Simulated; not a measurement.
# O4CaGeLi, revPBE: a self-consistent calculation at fixed positions

Program: an electronic-structure code (development build), plane waves with its own PAW datasets. The cell is a crystal's, with a point defect. It was generated, and needn't be a real material.

## Input

Lengths are in Å, energies in eV and positions fractional. Keys for the starting density, mixing and convergence are left out.

```yaml
crystal:
  lattice:
    - [-2.567745, 2.543898, 3.294258]
    - [2.582537, -2.559623, 3.318047]
    - [2.59258, 2.584458, -3.306516]
  atoms:
    - { symbol: O, position: [0.35488, 0.351203, 0.413436] }
    - { symbol: O, position: [0.653911, 0.057682, 0.026353] }
    - { symbol: O, position: [0.951203, 0.944251, 0.595237] }
    - { symbol: O, position: [0.051031, 0.646317, 0.990197] }
    - { symbol: Ca, position: [0.495735, 0.498034, 0.002399] }
    - { symbol: Ge, position: [0.00043, 0.018116, 0.009924] }
    - { symbol: Li, position: [0.738475, 0.245742, 0.47442] }
kpoints:
  mp_grid: { grid: [5, 5, 5], shift: [0.5, 0.5, 0.0] }
magnetization:
  spin_polarized: false
scf:
  occupations: { method: methfessel_paxton, width: 0.134 }
  lower_state_search: "off"
hamiltonian:
  pseudopotentials: { kind: paw }
  xc: revpbe
basis:
  ecutwfc: 420
```

## Result

- Free energy: -8602.0837 eV per cell, -1228.8691 eV per atom (its zero depends on the PAW datasets)
- Energy extrapolated to zero smearing: -8602.0815 eV per cell
- Valence electrons: 51
- k-points at the start of the run: 63
- Spin: not polarised

Electrons near each atom are the smooth valence density's integral over a sphere (radii in Å: O 0.95, Ca 1.40, Ge 1.40, Li 1.40). The spheres may overlap, only waves up to 11 Å⁻¹ are summed, and the values aren't ionic charges.

| Atom | Electrons |
|---|---|
| O 1 | 5.70 |
| O 2 | 5.72 |
| O 3 | 5.64 |
| O 4 | 5.62 |
| Ca 5 | 8.48 |
| Ge 6 | 14.75 |
| Li 7 | 3.99 |

Long-wave Fourier components of the smooth valence density, as its integral over the cell times exp(-iG·r), in electrons:

| h k l | d, Å | Re | Im |
|---|---|---|---|
| 0 1 0 | 4.084 | 7.49 | -3.58 |
| 1 0 -1 | 4.066 | 6.59 | -2.17 |
| 0 1 -1 | 4.062 | 8.29 | 2.43 |
| 1 0 0 | 4.043 | 7.53 | 2.00 |
| 0 0 1 | 3.660 | 16.4 | -1.38 |
| 1 -1 0 | 3.625 | 16.5 | 0.86 |
| 1 1 -1 | 3.306 | 8.08 | -0.23 |
| 1 -1 -1 | 2.587 | 1.32 | 1.16 |
| 1 -1 1 | 2.564 | 2.57 | 1.53 |
| 1 1 -2 | 2.454 | 13.7 | 13.4 |
| 1 1 0 | 2.453 | 14.6 | 12.8 |
| 0 2 -1 | 2.451 | 14.8 | -14.5 |
| 2 0 -1 | 2.435 | 14.5 | -12.7 |
| 0 1 1 | 2.190 | 1.05 | 5.25 |

This state isn't known to be the ground state.
